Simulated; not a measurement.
# Sn2Ca6H4, a composed functional: a self-consistent calculation at fixed positions

Program: an electronic-structure code (development build), plane waves with its own PAW datasets. The cell is a slab in vacuum. It was generated, and needn't be a real material.

## Input

Lengths are in Å, energies in eV and positions fractional. Keys for the starting density, mixing and convergence are left out.

```yaml
crystal:
  lattice:
    - [7.217287, 0.0, 0.0]
    - [-1.833316, -7.166923, 0.0]
    - [0.0, 0.0, 20.978295]
  atoms:
    - { symbol: Sn, position: [0.310345, 0.69343, 0.40518069] }
    - { symbol: Sn, position: [0.731245, 0.318897, 0.52931932] }
    - { symbol: Ca, position: [0.900375, 0.114889, 0.40600387] }
    - { symbol: Ca, position: [0.138162, 0.893399, 0.53034003] }
    - { symbol: Ca, position: [0.821746, 0.603312, 0.41094217] }
    - { symbol: Ca, position: [0.218237, 0.403172, 0.52890734] }
    - { symbol: Ca, position: [0.622724, 0.819114, 0.53010791] }
    - { symbol: Ca, position: [0.406327, 0.185386, 0.4100675] }
    - { symbol: H, position: [0.16687, 0.157194, 0.46073874] }
    - { symbol: H, position: [0.908646, 0.861432, 0.58901325] }
    - { symbol: H, position: [0.861122, 0.846654, 0.46477393] }
    - { symbol: H, position: [0.192349, 0.151022, 0.59481931] }
kpoints:
  mp_grid: { grid: [3, 3, 1], shift: [0.0, 0.0, 0.0] }
magnetization:
  spin_polarized: false
scf:
  occupations: { method: fermi_dirac, width: 0.0311 }
  lower_state_search: "off"
hamiltonian:
  pseudopotentials: { kind: paw }
  xc: { exchange: { rpw86: 0.22, b88: 0.78 }, correlation: vwn5 }
efield:
  axis: 3
  dipole_correction: true
basis:
  ecutwfc: 420
```

## Result

- Free energy: -23363.0829 eV per cell, -1946.9236 eV per atom (its zero depends on the PAW datasets)
- Energy extrapolated to zero smearing: -23363.0828 eV per cell
- Valence electrons: 92
- k-points at the start of the run: 5
- Spin: not polarised

Electrons near each atom are the smooth valence density's integral over a sphere (radii in Å: Sn 1.40, Ca 1.40, H 0.66). The spheres may overlap, only waves up to 11 Å⁻¹ are summed, and the values aren't ionic charges.

| Atom | Electrons |
|---|---|
| Sn 1 | 12.21 |
| Sn 2 | 12.21 |
| Ca 3 | 8.41 |
| Ca 4 | 8.46 |
| Ca 5 | 8.42 |
| Ca 6 | 8.39 |
| Ca 7 | 8.39 |
| Ca 8 | 8.44 |
| H 9 | 0.74 |
| H 10 | 0.68 |
| H 11 | 0.73 |
| H 12 | 0.65 |

Long-wave Fourier components of the smooth valence density, as its integral over the cell times exp(-iG·r), in electrons:

| h k l | d, Å | Re | Im |
|---|---|---|---|
| 0 0 1 | 20.978 | -82.4 | -15.0 |
| 0 0 2 | 10.489 | 57.7 | 21.9 |
| 0 1 0 | 7.167 | -0.90 | 0.13 |
| 0 0 3 | 6.993 | -27.6 | -17.0 |
| 1 0 0 | 6.992 | 1.00 | -0.71 |
| 0 1 1 | 6.782 | 3.74 | 1.50 |
| 0 1 -1 | 6.782 | -1.87 | -0.52 |
| 1 0 1 | 6.633 | -3.75 | 1.03 |
| 1 0 -1 | 6.633 | 1.90 | -1.24 |
| 0 1 2 | 5.918 | -5.49 | -3.48 |
| 0 1 -2 | 5.918 | 3.42 | -0.48 |
| 1 0 2 | 5.818 | 5.26 | 0.36 |
| 1 0 -2 | 5.818 | -3.84 | 3.80 |
| 1 -1 0 | 5.770 | -4.05 | -0.11 |

This state isn't known to be the ground state.
